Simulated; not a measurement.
# K3GaF6, PBE: a self-consistent calculation at fixed positions

Program: an electronic-structure code (development build), plane waves with its own PAW datasets. The cell is a known structure type with other elements put in, then strained and with its atoms displaced. It was generated, and needn't be a real material.

## Input

Lengths are in Å, energies in eV and positions fractional. Keys for the starting density, mixing and convergence are left out.

```yaml
crystal:
  lattice:
    - [0.023411, 4.563274, 4.335306]
    - [4.379931, -0.061784, 4.420501]
    - [4.390259, 4.658798, -0.072113]
  atoms:
    - { symbol: K, position: [0.729287, 0.769288, 0.76702] }
    - { symbol: K, position: [0.244663, 0.249382, 0.251936] }
    - { symbol: K, position: [0.040408, 0.001349, 0.963572] }
    - { symbol: Ga, position: [0.494152, 0.513799, 0.489516] }
    - { symbol: F, position: [0.268079, 0.725241, 0.693873] }
    - { symbol: F, position: [0.703841, 0.297566, 0.719462] }
    - { symbol: F, position: [0.700672, 0.310488, 0.28806] }
    - { symbol: F, position: [0.318009, 0.696374, 0.274599] }
    - { symbol: F, position: [0.71035, 0.713118, 0.273085] }
    - { symbol: F, position: [0.287323, 0.289452, 0.71725] }
kpoints:
  mp_grid: { grid: [4, 4, 4], shift: [0.0, 0.0, 0.5] }
magnetization:
  spin_polarized: false
scf:
  occupations: { method: cold, width: 0.0294 }
  lower_state_search: "off"
hamiltonian:
  pseudopotentials: { kind: paw }
  xc: pbe
basis:
  ecutwfc: 420
```

## Result

- Free energy: -13256.9838 eV per cell, -1325.6984 eV per atom (its zero depends on the PAW datasets)
- Energy extrapolated to zero smearing: -13256.9838 eV per cell
- Valence electrons: 82
- k-points at the start of the run: 32
- Spin: not polarised

Electrons near each atom are the smooth valence density's integral over a sphere (radii in Å: K 1.40, Ga 1.40, F 0.96). The spheres may overlap, only waves up to 11 Å⁻¹ are summed, and the values aren't ionic charges.

| Atom | Electrons |
|---|---|
| K 1 | 7.77 |
| K 2 | 7.77 |
| K 3 | 7.90 |
| Ga 4 | 13.88 |
| F 5 | 6.75 |
| F 6 | 6.69 |
| F 7 | 6.77 |
| F 8 | 6.75 |
| F 9 | 6.74 |
| F 10 | 6.73 |

Long-wave Fourier components of the smooth valence density, as its integral over the cell times exp(-iG·r), in electrons:

| h k l | d, Å | Re | Im |
|---|---|---|---|
| 0 0 1 | 5.229 | -11.8 | 0.53 |
| 0 1 0 | 5.214 | -13.7 | 1.13 |
| 1 1 1 | 5.123 | -16.0 | -0.59 |
| 1 0 0 | 5.087 | -15.3 | -2.14 |
| 1 0 1 | 4.640 | 18.4 | 3.65 |
| 1 1 0 | 4.412 | 17.9 | -3.33 |
| 0 1 1 | 4.373 | 18.6 | 4.11 |
| 0 1 -1 | 3.254 | 15.8 | -4.21 |
| 1 1 2 | 3.195 | 16.6 | 0.67 |
| 1 -1 0 | 3.170 | 17.3 | 0.14 |
| 2 1 1 | 3.143 | 16.6 | 1.63 |
| 1 2 1 | 3.111 | 17.0 | -1.55 |
| 1 0 -1 | 3.101 | 14.8 | -2.37 |
| 1 0 2 | 2.801 | -2.38 | -1.60 |

This state isn't known to be the ground state.
